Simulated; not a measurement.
# S6Tl3Sn2, PBE: a self-consistent calculation at fixed positions

Program: an electronic-structure code (development build), plane waves with its own PAW datasets. The cell is a crystal's, with a point defect. It was generated, and needn't be a real material.

## Input

Lengths are in Å, energies in eV and positions fractional. Keys for the starting density, mixing and convergence are left out.

```yaml
crystal:
  lattice:
    - [-0.023371, 3.863039, -0.00203]
    - [11.398432, -2.001733, 0.111716]
    - [0.443321, 0.000729, -7.323981]
  atoms:
    - { symbol: S, position: [0.112224, 0.16083, 0.95098] }
    - { symbol: S, position: [0.970885, 0.819937, 0.011112] }
    - { symbol: Tl, position: [0.498573, 0.998721, 0.750805] }
    - { symbol: Tl, position: [0.441065, 0.969801, 0.244853] }
    - { symbol: Tl, position: [0.32173, 0.677528, 0.789346] }
    - { symbol: Sn, position: [0.104068, 0.301043, 0.678226] }
    - { symbol: Sn, position: [0.872178, 0.697408, 0.283756] }
    - { symbol: S, position: [0.132605, 0.190294, 0.502075] }
    - { symbol: S, position: [0.912298, 0.807767, 0.538559] }
    - { symbol: S, position: [0.78301, 0.448166, 0.708703] }
    - { symbol: S, position: [0.281947, 0.573313, 0.261259] }
kpoints:
  mp_grid: { grid: [5, 2, 3], shift: [0.5, 0.0, 0.5] }
magnetization:
  spin_polarized: true
scf:
  occupations: { method: fermi_dirac }
hamiltonian:
  pseudopotentials: { kind: paw }
  xc: pbe
total_charge: 1
basis:
  ecutwfc: 420
```

## Result

- Free energy: -51797.2688 eV per cell, -4708.8426 eV per atom (its zero depends on the PAW datasets)
- Energy extrapolated to zero smearing: -51797.1601 eV per cell
- Valence electrons: 102
- k-points at the start of the run: 16
- Spin: collinear
- Total spin moment of the cell: about -1.0 μB

Electrons near each atom are the smooth valence density's integral over a sphere (radii in Å: S 1.32, Tl 1.40, Sn 1.40). The spheres may overlap, only waves up to 11 Å⁻¹ are summed, and the values aren't ionic charges. The spin moments are the program's own, from other spheres that don't overlap.

| Atom | Electrons | Spin moment, μB |
|---|---|---|
| S 1 | 5.04 | -0.44 |
| S 2 | 5.26 | -0.01 |
| Tl 3 | 11.12 | -0.03 |
| Tl 4 | 11.11 | 0.00 |
| Tl 5 | 11.10 | 0.00 |
| Sn 6 | 12.90 | 0.00 |
| Sn 7 | 12.46 | 0.00 |
| S 8 | 5.82 | -0.08 |
| S 9 | 5.27 | -0.02 |
| S 10 | 5.22 | -0.01 |
| S 11 | 5.29 | -0.01 |

Long-wave Fourier components of the smooth valence density, as its integral over the cell times exp(-iG·r), in electrons:

| h k l | d, Å | Re | Im |
|---|---|---|---|
| 0 1 0 | 11.372 | 9.46 | 14.4 |
| 0 0 1 | 7.328 | -6.60 | 12.4 |
| 0 1 1 | 6.307 | 22.2 | 2.85 |
| 0 1 -1 | 6.022 | -13.4 | 8.75 |
| 0 2 0 | 5.686 | -10.1 | -5.96 |
| 0 2 1 | 4.607 | -1.29 | -8.55 |
| 0 2 -1 | 4.386 | 11.1 | 1.12 |
| 1 -1 0 | 3.816 | -5.75 | 3.37 |
| 1 0 0 | 3.801 | 5.90 | -12.2 |
| 0 3 0 | 3.791 | 23.6 | 2.37 |
| 0 0 2 | 3.664 | -31.4 | -1.51 |
| 0 1 2 | 3.540 | -8.64 | -10.3 |
| 1 -2 0 | 3.459 | -22.9 | 0.75 |
| 0 3 1 | 3.439 | -0.15 | 3.08 |

This state isn't known to be the ground state.
